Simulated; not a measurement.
# NW, HSE06: a self-consistent calculation at fixed positions

Program: an electronic-structure code (development build), plane waves with its own PAW datasets. The cell matches entry 1538664 of the Crystallography Open Database, at 0.966 times its volume per atom.

## Input

Lengths are in Å, energies in eV and positions fractional. Keys for the starting density, mixing and convergence are left out.

```yaml
crystal:
  lattice:
    - [0.0, 2.04125913, 2.04125913]
    - [2.04125913, 0.0, 2.04125913]
    - [2.04125913, 2.04125913, 0.0]
  atoms:
    - { symbol: "N", position: [0.5, 0.5, 0.5] }
    - { symbol: W, position: [0.0, 0.0, 0.0], spin: 1.0 }
kpoints:
  mp_grid: { grid: [8, 8, 8], shift: [0, 0, 0] }
magnetization:
  spin_polarized: true
scf:
  occupations: { method: fermi_dirac, width: 0.0851 }
hamiltonian:
  pseudopotentials: { kind: paw }
  xc: hse06
basis:
  ecutwfc: 420
```

## Result

- Free energy: -10767.9952 eV per cell, -5383.9976 eV per atom (its zero depends on the PAW datasets)
- Energy extrapolated to zero smearing: -10767.9913 eV per cell
- Valence electrons: 19
- k-points at the start of the run: 29
- Spin: collinear, with every site's spin moment under 0.01 μB

Electrons near each atom are the smooth valence density's integral over a sphere (radii in Å: N 1.02, W 1.40). The spheres may overlap, only waves up to 11 Å⁻¹ are summed, and the values aren't ionic charges.

| Atom | Electrons |
|---|---|
| N 1 | 5.56 |
| W 2 | 13.72 |

Long-wave Fourier components of the smooth valence density, as its integral over the cell times exp(-iG·r), in electrons:

| h k l | d, Å | Re | Im |
|---|---|---|---|
| 0 0 1 | 2.357 | 2.61 | 0.00 |
| 0 1 0 | 2.357 | 2.61 | 0.00 |
| 1 0 0 | 2.357 | 2.61 | 0.00 |
| 1 1 1 | 2.357 | 2.61 | 0.00 |
| 0 1 1 | 2.041 | 6.25 | 0.00 |
| 1 0 1 | 2.041 | 6.25 | 0.00 |
| 1 1 0 | 2.041 | 6.25 | 0.00 |
| 0 1 -1 | 1.443 | 2.53 | 0.00 |
| 1 0 -1 | 1.443 | 2.53 | 0.00 |
| 1 1 2 | 1.443 | 2.53 | 0.00 |
| 1 2 1 | 1.443 | 2.53 | 0.00 |
| 1 -1 0 | 1.443 | 2.53 | 0.00 |
| 2 1 1 | 1.443 | 2.53 | 0.00 |
| 0 1 2 | 1.231 | 0.17 | 0.00 |

This state isn't known to be the ground state.
